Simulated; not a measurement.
# O2S2La2Cu2, r2SCAN +U: a self-consistent calculation at fixed positions

Program: an electronic-structure code (development build), plane waves with its own PAW datasets. The cell is strained, with displaced atoms. It was generated, and needn't be a real material.

## Input

Lengths are in Å, energies in eV and positions fractional. Keys for the starting density, mixing and convergence are left out.

```yaml
crystal:
  lattice:
    - [3.954328, 0.020677, 0.021765]
    - [0.020677, 4.034043, 0.035953]
    - [0.046388, 0.076629, 8.429982]
  atoms:
    - { symbol: O, position: [0.25778, 0.730145, 0.98758] }
    - { symbol: O, position: [0.737064, 0.270997, 0.98646] }
    - { symbol: S, position: [0.250525, 0.225481, 0.666856] }
    - { symbol: S, position: [0.745328, 0.730731, 0.333216] }
    - { symbol: La, position: [0.257737, 0.265005, 0.155514] }
    - { symbol: La, position: [0.771461, 0.76913, 0.848273] }
    - { symbol: Cu, position: [0.253439, 0.755694, 0.486767] }
    - { symbol: Cu, position: [0.717179, 0.265101, 0.502713] }
kpoints:
  mp_grid: { grid: [5, 5, 2], shift: [0.0, 0.0, 0.0] }
magnetization:
  spin_polarized: false
scf:
  occupations: { method: fermi_dirac }
hamiltonian:
  pseudopotentials: { kind: paw }
  xc: r2scan
  hubbard:
    projectors: all-electron-ortho-atomic
    sites: [{ species: Cu, l: d, u_eff: 6.7 }]
basis:
  ecutwfc: 500
```

## Result

- Free energy: -28752.1739 eV per cell, -3594.0217 eV per atom (its zero depends on the PAW datasets)
- Energy extrapolated to zero smearing: -28752.1739 eV per cell
- Valence electrons: 84
- k-points at the start of the run: 26
- Spin: not polarised

Electrons near each atom are the smooth valence density's integral over a sphere (radii in Å: O 0.95, S 1.32, La 1.40, Cu 1.40). The spheres may overlap, only waves up to 11 Å⁻¹ are summed, and the values aren't ionic charges.

| Atom | Electrons |
|---|---|
| O 1 | 5.76 |
| O 2 | 5.75 |
| S 3 | 5.45 |
| S 4 | 5.48 |
| La 5 | 8.21 |
| La 6 | 8.35 |
| Cu 7 | 18.61 |
| Cu 8 | 18.63 |

Eigenvalues of the Hubbard occupation matrices (for one spin):

- Cu 7 3d: 0.98 0.99 0.99 0.99 0.99
- Cu 8 3d: 0.98 0.98 0.99 0.99 0.99

Long-wave Fourier components of the smooth valence density, as the integral over the cell of the density times exp(-iG·r), in electrons:

| h k l | d, Å | Re | Im |
|---|---|---|---|
| 0 0 1 | 8.429 | -19.5 | -0.32 |
| 0 0 2 | 4.214 | 34.8 | 4.04 |
| 0 1 0 | 4.033 | -2.02 | 0.09 |
| 1 0 0 | 3.954 | -3.97 | -0.38 |
| 0 1 1 | 3.664 | -1.41 | 1.76 |
| 0 1 -1 | 3.613 | 0.69 | -1.49 |
| 1 0 1 | 3.595 | -0.94 | 1.17 |
| 1 0 -1 | 3.565 | 7.35 | -0.40 |
| 0 1 2 | 2.940 | -16.6 | 0.14 |
| 1 0 2 | 2.899 | -12.5 | 0.56 |
| 0 1 -2 | 2.888 | 12.0 | -0.10 |
| 1 0 -2 | 2.868 | 4.45 | -0.52 |
| 1 1 0 | 2.838 | 25.4 | 1.58 |
| 0 0 3 | 2.809 | -21.7 | -0.43 |

This state isn't known to be the ground state.
